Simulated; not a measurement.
# K2LiPbF6, PBE: a self-consistent calculation at fixed positions

Program: an electronic-structure code (development build), plane waves with its own PAW datasets. The cell is a known structure type with other elements put in, then strained and with its atoms displaced. It was generated, and needn't be a real material.

## Input

Lengths are in Å, energies in eV and positions fractional. Keys for the starting density, mixing and convergence are left out.

```yaml
crystal:
  lattice:
    - [-0.011304, 4.130075, 4.123646]
    - [4.056795, 0.045195, 4.067147]
    - [4.160938, 4.177719, -0.058948]
  atoms:
    - { symbol: K, position: [0.274515, 0.232751, 0.221513] }
    - { symbol: K, position: [0.719844, 0.771745, 0.770656] }
    - { symbol: Li, position: [0.514858, 0.513205, 0.487745] }
    - { symbol: Pb, position: [0.001748, 0.979466, 0.99376] }
    - { symbol: F, position: [0.740267, 0.282708, 0.202857] }
    - { symbol: F, position: [0.218491, 0.7778, 0.216221] }
    - { symbol: F, position: [0.226259, 0.759049, 0.776554] }
    - { symbol: F, position: [0.773102, 0.244314, 0.743156] }
    - { symbol: F, position: [0.223077, 0.251148, 0.757906] }
    - { symbol: F, position: [0.798539, 0.770332, 0.216061] }
kpoints:
  mp_grid: { grid: [4, 4, 4], shift: [0.5, 0.5, 0.0] }
magnetization:
  spin_polarized: false
scf:
  occupations: { method: fermi_dirac, width: 0.0684 }
  lower_state_search: "off"
hamiltonian:
  pseudopotentials: { kind: paw }
  xc: pbe
basis:
  ecutwfc: 420
```

## Result

- Free energy: -20036.7734 eV per cell, -2003.6773 eV per atom (its zero depends on the PAW datasets)
- Energy extrapolated to zero smearing: -20036.7601 eV per cell
- Valence electrons: 77
- k-points at the start of the run: 32
- Spin: not polarised

Electrons near each atom are the smooth valence density's integral over a sphere (radii in Å: K 1.40, Li 1.40, Pb 1.40, F 0.96). The spheres may overlap, only waves up to 11 Å⁻¹ are summed, and the values aren't ionic charges.

| Atom | Electrons |
|---|---|
| K 1 | 7.84 |
| K 2 | 7.85 |
| Li 3 | 2.72 |
| Pb 4 | 14.10 |
| F 5 | 6.74 |
| F 6 | 6.87 |
| F 7 | 6.88 |
| F 8 | 6.78 |
| F 9 | 6.75 |
| F 10 | 6.97 |

Long-wave Fourier components of the smooth valence density, as its integral over the cell times exp(-iG·r), in electrons:

| h k l | d, Å | Re | Im |
|---|---|---|---|
| 0 0 1 | 4.843 | 16.0 | 0.82 |
| 1 0 0 | 4.769 | 11.6 | 0.00 |
| 1 1 1 | 4.751 | 12.1 | 1.77 |
| 0 1 0 | 4.682 | 10.7 | 1.25 |
| 1 0 1 | 4.130 | 11.6 | 0.13 |
| 1 1 0 | 4.124 | 12.0 | 1.42 |
| 0 1 1 | 4.112 | 11.9 | 3.16 |
| 1 0 -1 | 2.954 | 8.76 | -0.75 |
| 1 1 2 | 2.948 | 8.87 | -1.11 |
| 0 1 -1 | 2.918 | 8.02 | 1.60 |
| 2 1 1 | 2.918 | 9.31 | 2.78 |
| 1 -1 0 | 2.882 | 8.00 | -4.24 |
| 1 2 1 | 2.872 | 7.69 | 4.22 |
| 0 1 2 | 2.516 | -0.28 | 1.33 |

This state isn't known to be the ground state.
